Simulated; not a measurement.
# Rb2Pa2F12, PBE: a self-consistent calculation at fixed positions

Program: an electronic-structure code (development build), plane waves with its own PAW datasets. The cell is disordered. It was generated, and needn't be a real material.

## Input

Lengths are in Å, energies in eV and positions fractional. Keys for the starting density, mixing and convergence are left out.

```yaml
crystal:
  lattice:
    - [6.676643, 0.249418, 0.286857]
    - [0.696016, 7.083335, 2.185465]
    - [-0.042664, -0.579364, 5.844719]
  atoms:
    - { symbol: Rb, position: [0.228862, 0.036568, 0.15274] }
    - { symbol: Rb, position: [0.699146, 0.225817, 0.186985] }
    - { symbol: Pa, position: [0.327436, 0.600376, 0.937622] }
    - { symbol: Pa, position: [0.000731, 0.514452, 0.453055] }
    - { symbol: F, position: [0.613296, 0.70018, 0.407319] }
    - { symbol: F, position: [0.91342, 0.931091, 0.904745] }
    - { symbol: F, position: [0.923941, 0.076055, 0.58907] }
    - { symbol: F, position: [0.297343, 0.714954, 0.484378] }
    - { symbol: F, position: [0.926771, 0.594538, 0.887851] }
    - { symbol: F, position: [0.904334, 0.883717, 0.444342] }
    - { symbol: F, position: [0.714904, 0.95499, 0.689552] }
    - { symbol: F, position: [0.638058, 0.462488, 0.673044] }
    - { symbol: F, position: [0.598137, 0.88088, 0.964188] }
    - { symbol: F, position: [0.956925, 0.215368, 0.789036] }
    - { symbol: F, position: [0.182838, 0.101804, 0.630643] }
    - { symbol: F, position: [0.09336, 0.877207, 0.668433] }
kpoints:
  mp_grid: { grid: [3, 3, 3], shift: [0.0, 0.5, 0.5] }
magnetization:
  spin_polarized: false
scf:
  occupations: { method: fermi_dirac }
  lower_state_search: "off"
hamiltonian:
  pseudopotentials: { kind: paw }
  xc: pbe
basis:
  ecutwfc: 420
```

## Result

- Free energy: -43508.9066 eV per cell, -2719.3067 eV per atom (its zero depends on the PAW datasets)
- Energy extrapolated to zero smearing: -43508.4630 eV per cell
- Valence electrons: 128
- k-points at the start of the run: 14
- Spin: not polarised

Electrons near each atom are the smooth valence density's integral over a sphere (radii in Å: Rb 1.40, Pa 1.40, F 0.96). The spheres may overlap, only waves up to 11 Å⁻¹ are summed, and the values aren't ionic charges.

| Atom | Electrons |
|---|---|
| Rb 1 | 7.47 |
| Rb 2 | 7.45 |
| Pa 3 | 9.46 |
| Pa 4 | 9.39 |
| F 5 | 6.57 |
| F 6 | 6.57 |
| F 7 | 6.60 |
| F 8 | 6.61 |
| F 9 | 6.59 |
| F 10 | 6.61 |
| F 11 | 6.49 |
| F 12 | 6.61 |
| F 13 | 6.54 |
| F 14 | 6.63 |
| F 15 | 6.61 |
| F 16 | 6.62 |

Long-wave Fourier components of the smooth valence density, as the integral over the cell of the density times exp(-iG·r), in electrons:

| h k l | d, Å | Re | Im |
|---|---|---|---|
| 0 1 0 | 7.229 | 14.4 | 18.1 |
| 1 0 0 | 6.620 | 23.6 | 9.67 |
| 0 0 1 | 5.758 | -12.2 | 24.1 |
| 1 1 0 | 5.257 | 17.0 | -2.89 |
| 0 1 1 | 5.005 | -1.49 | 2.14 |
| 1 -1 0 | 4.578 | 8.63 | 10.1 |
| 1 0 1 | 4.353 | -15.3 | 13.8 |
| 1 0 -1 | 4.336 | -5.99 | -14.9 |
| 1 1 1 | 4.197 | -6.96 | 14.9 |
| 0 1 -1 | 4.128 | 0.40 | -10.8 |
| 1 -1 -1 | 3.815 | -1.85 | -7.12 |
| 1 1 -1 | 3.629 | -7.59 | -3.24 |
| 0 2 0 | 3.615 | 14.6 | -7.29 |
| 1 -1 1 | 3.389 | -12.3 | 12.4 |

This state isn't known to be the ground state.
